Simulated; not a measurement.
# Sn2Se8Cu4Ba2, PBE: a self-consistent calculation at fixed positions

Program: an electronic-structure code (development build), plane waves with its own PAW datasets. The cell matches entry 7228408 of the Crystallography Open Database, at 0.977 times its volume per atom.

## Input

Lengths are in Å, energies in eV and positions fractional. Keys for the starting density, mixing and convergence are left out.

```yaml
crystal:
  lattice:
    - [-11.013936, 0.0, 0.0]
    - [0.0, -5.550623, 3.337616]
    - [0.0, 5.550623, 3.337616]
  atoms:
    - { symbol: Sn, position: [0.75, 0.43886, 0.73406] }
    - { symbol: Sn, position: [0.25, 0.73406, 0.43886] }
    - { symbol: Se, position: [0.75, 0.10935, 0.32845] }
    - { symbol: Se, position: [0.25, 0.32845, 0.10935] }
    - { symbol: Se, position: [0.75, 0.80437, 0.68683] }
    - { symbol: Se, position: [0.25, 0.68683, 0.80437] }
    - { symbol: Se, position: [0.92831, 0.48902, 0.99398] }
    - { symbol: Se, position: [0.07169, 0.99398, 0.48902] }
    - { symbol: Se, position: [0.57169, 0.48902, 0.99398] }
    - { symbol: Se, position: [0.42831, 0.99398, 0.48902] }
    - { symbol: Cu, position: [0.87149, 0.80095, 0.37145] }
    - { symbol: Cu, position: [0.12851, 0.37145, 0.80095] }
    - { symbol: Cu, position: [0.62851, 0.80095, 0.37145] }
    - { symbol: Cu, position: [0.37149, 0.37145, 0.80095] }
    - { symbol: Ba, position: [0.0, 0.99921, 0.99921] }
    - { symbol: Ba, position: [0.5, 0.99921, 0.99921] }
kpoints:
  mp_grid: { grid: [2, 3, 3], shift: [0.0, 0.5, 0.5] }
magnetization:
  spin_polarized: false
scf:
  occupations: { method: fermi_dirac }
  lower_state_search: "off"
hamiltonian:
  pseudopotentials: { kind: paw }
  xc: pbe
basis:
  ecutwfc: 420
```

## Result

- Free energy: -94212.3823 eV per cell, -5888.2739 eV per atom (its zero depends on the PAW datasets)
- Energy extrapolated to zero smearing: -94212.3801 eV per cell
- Valence electrons: 252
- k-points at the start of the run: 8
- Spin: not polarised

Electrons near each atom are the smooth valence density's integral over a sphere (radii in Å: Sn 1.40, Se 1.40, Cu 1.40, Ba 1.40). The spheres may overlap, only waves up to 11 Å⁻¹ are summed, and the values aren't ionic charges.

| Atom | Electrons |
|---|---|
| Sn 1 | 12.41 |
| Sn 2 | 12.41 |
| Se 3 | 15.13 |
| Se 4 | 15.13 |
| Se 5 | 15.19 |
| Se 6 | 15.19 |
| Se 7 | 15.18 |
| Se 8 | 15.18 |
| Se 9 | 15.18 |
| Se 10 | 15.18 |
| Cu 11 | 18.62 |
| Cu 12 | 18.62 |
| Cu 13 | 18.62 |
| Cu 14 | 18.62 |
| Ba 15 | 7.35 |
| Ba 16 | 7.35 |

Long-wave Fourier components of the smooth valence density, as its integral over the cell times exp(-iG·r), in electrons:

| h k l | d, Å | Re | Im |
|---|---|---|---|
| 0 1 0 | 5.721 | -7.36 | 19.3 |
| 0 0 1 | 5.721 | -7.36 | 19.3 |
| 0 1 -1 | 5.551 | -85.6 | 0.00 |
| 2 0 0 | 5.507 | -33.7 | 0.00 |
| 1 0 1 | 5.077 | 28.6 | -18.8 |
| 1 0 -1 | 5.077 | -28.6 | -18.8 |
| 1 1 0 | 5.077 | -28.6 | 18.8 |
| 1 -1 0 | 5.077 | 28.6 | 18.8 |
| 1 1 -1 | 4.957 | -7.62 | 0.00 |
| 1 -1 1 | 4.957 | 7.62 | 0.00 |
| 2 0 1 | 3.967 | 17.9 | -11.2 |
| 2 0 -1 | 3.967 | 17.9 | 11.2 |
| 2 1 0 | 3.967 | 17.9 | -11.2 |
| 2 -1 0 | 3.967 | 17.9 | 11.2 |

This state isn't known to be the ground state.
